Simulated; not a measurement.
# F8Mn2K4, RPBE: a self-consistent calculation at fixed positions

Program: an electronic-structure code (development build), plane waves with its own PAW datasets. The cell is a known structure type with other elements put in, at an estimated volume. It was generated, and needn't be a real material.

## Input

Lengths are in Å, energies in eV and positions fractional. Keys for the starting density, mixing and convergence are left out.

```yaml
crystal:
  lattice:
    - [-5.969269, 0.0, 0.0]
    - [0.0, -5.969269, 0.0]
    - [2.984634, 0.0, 6.43706]
  atoms:
    - { symbol: F, position: [0.7676, 0.7676, 0.0], spin: 0.0 }
    - { symbol: F, position: [0.2324, 0.2324, 0.0], spin: 0.0 }
    - { symbol: F, position: [0.2676, 0.7324, 0.0], spin: 0.0 }
    - { symbol: F, position: [0.7324, 0.2676, 0.0], spin: 0.0 }
    - { symbol: Mn, position: [0.0, 0.0, 0.0], spin: 4.5 }
    - { symbol: Mn, position: [0.5, 0.5, 0.0], spin: -4.5 }
    - { symbol: F, position: [0.1523, 0.0, 0.3046], spin: 0.0 }
    - { symbol: F, position: [0.3477, 0.5, 0.6954], spin: 0.0 }
    - { symbol: F, position: [0.8477, 0.0, 0.6954], spin: 0.0 }
    - { symbol: F, position: [0.6523, 0.5, 0.3046], spin: 0.0 }
    - { symbol: K, position: [0.3568, 0.0, 0.7136], spin: 0.0 }
    - { symbol: K, position: [0.1432, 0.5, 0.2864], spin: 0.0 }
    - { symbol: K, position: [0.6432, 0.0, 0.2864], spin: 0.0 }
    - { symbol: K, position: [0.8568, 0.5, 0.7136], spin: 0.0 }
kpoints:
  mp_grid: { grid: [4, 3, 3], shift: [0.0, 0.0, 0.5] }
magnetization:
  spin_polarized: true
scf:
  occupations: { method: fermi_dirac }
hamiltonian:
  pseudopotentials: { kind: paw }
  xc: rpbe
basis:
  ecutwfc: 420
```

## Result

- Free energy: -20472.4359 eV per cell, -1462.3168 eV per atom (its zero depends on the PAW datasets)
- Energy extrapolated to zero smearing: -20472.4358 eV per cell
- Valence electrons: 122
- k-points at the start of the run: 19
- Spin: collinear
- Total spin moment of the cell: about 0.0 μB

Electrons near each atom are the smooth valence density's integral over a sphere (radii in Å: F 0.96, Mn 1.40, K 1.40). The spheres may overlap, only waves up to 11 Å⁻¹ are summed, and the values aren't ionic charges. The spin moments are the program's own, from other spheres that don't overlap.

| Atom | Electrons | Spin moment, μB |
|---|---|---|
| F 1 | 6.76 | 0.02 |
| F 2 | 6.76 | 0.02 |
| F 3 | 6.76 | -0.02 |
| F 4 | 6.76 | -0.02 |
| Mn 5 | 14.67 | 3.93 |
| Mn 6 | 14.67 | -3.93 |
| F 7 | 6.73 | 0.05 |
| F 8 | 6.73 | -0.05 |
| F 9 | 6.73 | 0.05 |
| F 10 | 6.73 | -0.05 |
| K 11 | 7.84 | 0.00 |
| K 12 | 7.84 | 0.00 |
| K 13 | 7.84 | 0.00 |
| K 14 | 7.84 | 0.00 |

Long-wave Fourier components of the smooth valence density, as its integral over the cell times exp(-iG·r), in electrons:

| h k l | d, Å | Re | Im |
|---|---|---|---|
| 0 0 1 | 6.437 | 38.0 | 0.00 |
| 1 1 0 | 4.011 | 22.8 | 0.00 |
| 1 1 -1 | 4.011 | 22.8 | 0.00 |
| 1 -1 0 | 4.011 | 22.8 | 0.00 |
| 1 -1 -1 | 4.011 | 22.8 | 0.00 |
| 0 0 2 | 3.219 | 7.22 | 0.00 |
| 1 1 1 | 3.009 | 17.9 | 0.00 |
| 1 1 -2 | 3.009 | 17.9 | 0.00 |
| 1 -1 1 | 3.009 | 17.9 | 0.00 |
| 1 -1 -2 | 3.009 | 17.9 | 0.00 |
| 0 2 0 | 2.985 | 41.5 | 0.00 |
| 2 0 -1 | 2.985 | 41.5 | 0.00 |
| 0 2 1 | 2.708 | -12.2 | 0.00 |
| 0 2 -1 | 2.708 | -12.2 | 0.00 |

This state isn't known to be the ground state.
